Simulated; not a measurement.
# Y3Ag3Mg3, a composed functional: a self-consistent calculation at fixed positions

Program: an electronic-structure code (development build), plane waves with its own PAW datasets. The cell matches entry 1509459 of the Crystallography Open Database, at 1.010 times its volume per atom.

## Input

Lengths are in Å, energies in eV and positions fractional. Keys for the starting density, mixing and convergence are left out.

```yaml
crystal:
  lattice:
    - [3.842876, 6.656056, 0.0]
    - [-3.842876, 6.656056, 0.0]
    - [0.0, 0.0, 4.15137]
  atoms:
    - { symbol: "Y", position: [0.595, 0.405, 0.5] }
    - { symbol: "Y", position: [0.405, 0.0, 0.5] }
    - { symbol: "Y", position: [0.0, 0.595, 0.5] }
    - { symbol: Ag, position: [0.3333, 0.3334, 0.0] }
    - { symbol: Ag, position: [0.6667, 0.6666, 0.0] }
    - { symbol: Ag, position: [0.0, 0.0, 0.5] }
    - { symbol: Mg, position: [0.25, 0.75, 0.0] }
    - { symbol: Mg, position: [0.75, 0.0, 0.0] }
    - { symbol: Mg, position: [0.0, 0.25, 0.0] }
kpoints:
  mp_grid: { grid: [3, 3, 4], shift: [0.0, 0.0, 0.5] }
magnetization:
  spin_polarized: false
scf:
  occupations: { method: fermi_dirac }
  lower_state_search: "off"
hamiltonian:
  pseudopotentials: { kind: paw }
  xc: { exchange: r2scan, correlation: pbe }
basis:
  ecutwfc: 500
```

## Result

- Free energy: -40169.5436 eV per cell, -4463.2826 eV per atom (its zero depends on the PAW datasets)
- Energy extrapolated to zero smearing: -40169.4184 eV per cell
- Valence electrons: 120
- k-points at the start of the run: 8
- Spin: not polarised

Electrons near each atom are the smooth valence density's integral over a sphere (radii in Å: Y 1.40, Ag 1.40, Mg 1.40). The spheres may overlap, only waves up to 11 Å⁻¹ are summed, and the values aren't ionic charges.

| Atom | Electrons |
|---|---|
| Y 1 | 8.72 |
| Y 2 | 8.72 |
| Y 3 | 8.72 |
| Ag 4 | 18.17 |
| Ag 5 | 18.17 |
| Ag 6 | 18.19 |
| Mg 7 | 8.97 |
| Mg 8 | 8.97 |
| Mg 9 | 8.97 |

Long-wave Fourier components of the smooth valence density, as its integral over the cell times exp(-iG·r), in electrons:

| h k l | d, Å | Re | Im |
|---|---|---|---|
| 0 1 0 | 6.656 | 3.11 | 0.00 |
| 1 1 0 | 6.656 | 3.13 | 0.00 |
| 1 0 0 | 6.656 | 3.13 | 0.00 |
| 0 0 1 | 4.151 | 18.4 | 0.00 |
| 1 2 0 | 3.843 | 27.7 | 2.18 |
| 1 -1 0 | 3.843 | 27.7 | 2.18 |
| 2 1 0 | 3.843 | 27.7 | -2.18 |
| 0 1 1 | 3.522 | -16.5 | 0.00 |
| 0 1 -1 | 3.522 | -16.5 | 0.00 |
| 1 0 1 | 3.522 | -16.5 | 0.00 |
| 1 0 -1 | 3.522 | -16.5 | 0.00 |
| 1 1 1 | 3.522 | -16.5 | 0.00 |
| 1 1 -1 | 3.522 | -16.5 | 0.00 |
| 0 2 0 | 3.328 | 2.56 | 0.00 |

This state isn't known to be the ground state.
